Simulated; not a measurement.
# Si2DyRh3, a composed functional: a self-consistent calculation at fixed positions

Program: an electronic-structure code (development build), plane waves with its own PAW datasets. The cell is strained, with displaced atoms. It was generated, and needn't be a real material.

## Input

Lengths are in Å, energies in eV and positions fractional. Keys for the starting density, mixing and convergence are left out.

```yaml
crystal:
  lattice:
    - [5.432087, 0.001981, -0.00189]
    - [-2.714328, 4.702517, -0.002447]
    - [-0.00122, -0.002528, 3.512128]
  atoms:
    - { symbol: Si, position: [0.333831, 0.661101, 0.006074] }
    - { symbol: Si, position: [0.663984, 0.337488, 0.004541] }
    - { symbol: Dy, position: [0.996911, 0.999594, 0.015913] }
    - { symbol: Rh, position: [0.501227, 0.997283, 0.494642] }
    - { symbol: Rh, position: [0.506857, 0.509788, 0.507018] }
    - { symbol: Rh, position: [0.999933, 0.503472, 0.497191] }
kpoints:
  mp_grid: { grid: [4, 4, 5], shift: [0.0, 0.0, 0.5] }
magnetization:
  spin_polarized: false
scf:
  occupations: { method: methfessel_paxton, width: 0.0145 }
  lower_state_search: "off"
hamiltonian:
  pseudopotentials: { kind: paw }
  xc: { exchange: pbe, correlation: pbe }
basis:
  ecutwfc: 420
```

## Result

- Free energy: -31086.9375 eV per cell, -5181.1563 eV per atom (its zero depends on the PAW datasets)
- Energy extrapolated to zero smearing: -31086.9374 eV per cell
- Valence electrons: 79
- k-points at the start of the run: 42
- Spin: not polarised

Electrons near each atom are the smooth valence density's integral over a sphere (radii in Å: Si 1.40, Dy 1.40, Rh 1.40). The spheres may overlap, only waves up to 11 Å⁻¹ are summed, and the values aren't ionic charges.

| Atom | Electrons |
|---|---|
| Si 1 | 4.31 |
| Si 2 | 4.25 |
| Dy 3 | 17.92 |
| Rh 4 | 16.76 |
| Rh 5 | 16.83 |
| Rh 6 | 16.78 |

Long-wave Fourier components of the smooth valence density, as its integral over the cell times exp(-iG·r), in electrons:

| h k l | d, Å | Re | Im |
|---|---|---|---|
| 1 0 0 | 4.706 | -0.25 | 1.02 |
| 0 1 0 | 4.704 | -0.31 | 1.44 |
| 1 -1 0 | 4.703 | -0.04 | 0.56 |
| 0 0 1 | 3.512 | -19.0 | -1.62 |
| 1 0 -1 | 2.816 | 21.2 | 1.18 |
| 0 1 -1 | 2.816 | 21.2 | 0.80 |
| 1 -1 1 | 2.814 | 21.4 | -0.20 |
| 1 -1 -1 | 2.814 | 21.3 | 0.18 |
| 1 0 1 | 2.813 | 21.2 | -1.75 |
| 0 1 1 | 2.812 | 21.2 | -2.78 |
| 1 1 0 | 2.716 | 3.30 | -0.62 |
| 2 -1 0 | 2.716 | 3.35 | 0.14 |
| 1 -2 0 | 2.715 | 3.38 | 0.22 |
| 2 0 0 | 2.353 | 34.9 | -0.43 |

A later search on this cell and these settings reached a state 5.9 meV per atom lower, so the state above isn't the ground state.
